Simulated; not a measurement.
# Cl6K2Mn, PBE: a self-consistent calculation at fixed positions

Program: an electronic-structure code (development build), plane waves with its own PAW datasets. The cell is strained, with displaced atoms. It was generated, and needn't be a real material.

## Input

Lengths are in Å, energies in eV and positions fractional. Keys for the starting density, mixing and convergence are left out.

```yaml
crystal:
  lattice:
    - [-0.167383, 4.743334, 4.829168]
    - [4.671453, -0.1098, 4.771585]
    - [4.706069, 4.720366, -0.144415]
  atoms:
    - { symbol: Cl, position: [0.778135, 0.240596, 0.220065] }
    - { symbol: Cl, position: [0.244855, 0.733791, 0.241349] }
    - { symbol: Cl, position: [0.246692, 0.76484, 0.757197] }
    - { symbol: Cl, position: [0.758749, 0.271693, 0.756556] }
    - { symbol: Cl, position: [0.200474, 0.248139, 0.796916] }
    - { symbol: Cl, position: [0.762876, 0.763556, 0.222679] }
    - { symbol: K, position: [0.261074, 0.254323, 0.244303] }
    - { symbol: K, position: [0.759987, 0.742082, 0.769139] }
    - { symbol: Mn, position: [0.057551, 0.975854, 0.972601] }
kpoints:
  mp_grid: { grid: [3, 3, 3], shift: [0.0, 0.0, 0.0] }
magnetization:
  spin_polarized: false
scf:
  occupations: { method: fermi_dirac }
  lower_state_search: "off"
hamiltonian:
  pseudopotentials: { kind: paw }
  xc: pbe
basis:
  ecutwfc: 420
```

## Result

- Free energy: -13461.5679 eV per cell, -1495.7298 eV per atom (its zero depends on the PAW datasets)
- Energy extrapolated to zero smearing: -13461.3779 eV per cell
- Valence electrons: 75
- k-points at the start of the run: 14
- Spin: not polarised

Electrons near each atom are the smooth valence density's integral over a sphere (radii in Å: Cl 1.28, K 1.40, Mn 1.40). The spheres may overlap, only waves up to 11 Å⁻¹ are summed, and the values aren't ionic charges.

| Atom | Electrons |
|---|---|
| Cl 1 | 6.18 |
| Cl 2 | 6.23 |
| Cl 3 | 6.32 |
| Cl 4 | 6.17 |
| Cl 5 | 6.31 |
| Cl 6 | 6.16 |
| K 7 | 7.80 |
| K 8 | 7.81 |
| Mn 9 | 15.10 |

Long-wave Fourier components of the smooth valence density, as the integral over the cell of the density times exp(-iG·r), in electrons:

| h k l | d, Å | Re | Im |
|---|---|---|---|
| 1 0 0 | 5.649 | 16.2 | -4.18 |
| 0 0 1 | 5.610 | 18.7 | 1.98 |
| 0 1 0 | 5.560 | 12.5 | 1.86 |
| 1 1 1 | 5.392 | 16.1 | -0.47 |
| 1 1 0 | 4.869 | 9.68 | -4.06 |
| 1 0 1 | 4.785 | 9.52 | -0.37 |
| 0 1 1 | 4.768 | 8.89 | 2.75 |
| 1 0 -1 | 3.481 | 13.6 | -6.24 |
| 0 1 -1 | 3.445 | 14.1 | -0.33 |
| 1 -1 0 | 3.426 | 12.4 | -4.70 |
| 2 1 1 | 3.381 | 13.3 | -7.73 |
| 1 2 1 | 3.337 | 13.4 | 0.49 |
| 1 1 2 | 3.330 | 13.7 | -0.64 |
| 1 1 -1 | 2.968 | 5.25 | -4.44 |

This state isn't known to be the ground state. Spin polarisation was switched off, and a magnetic state may lie much lower.
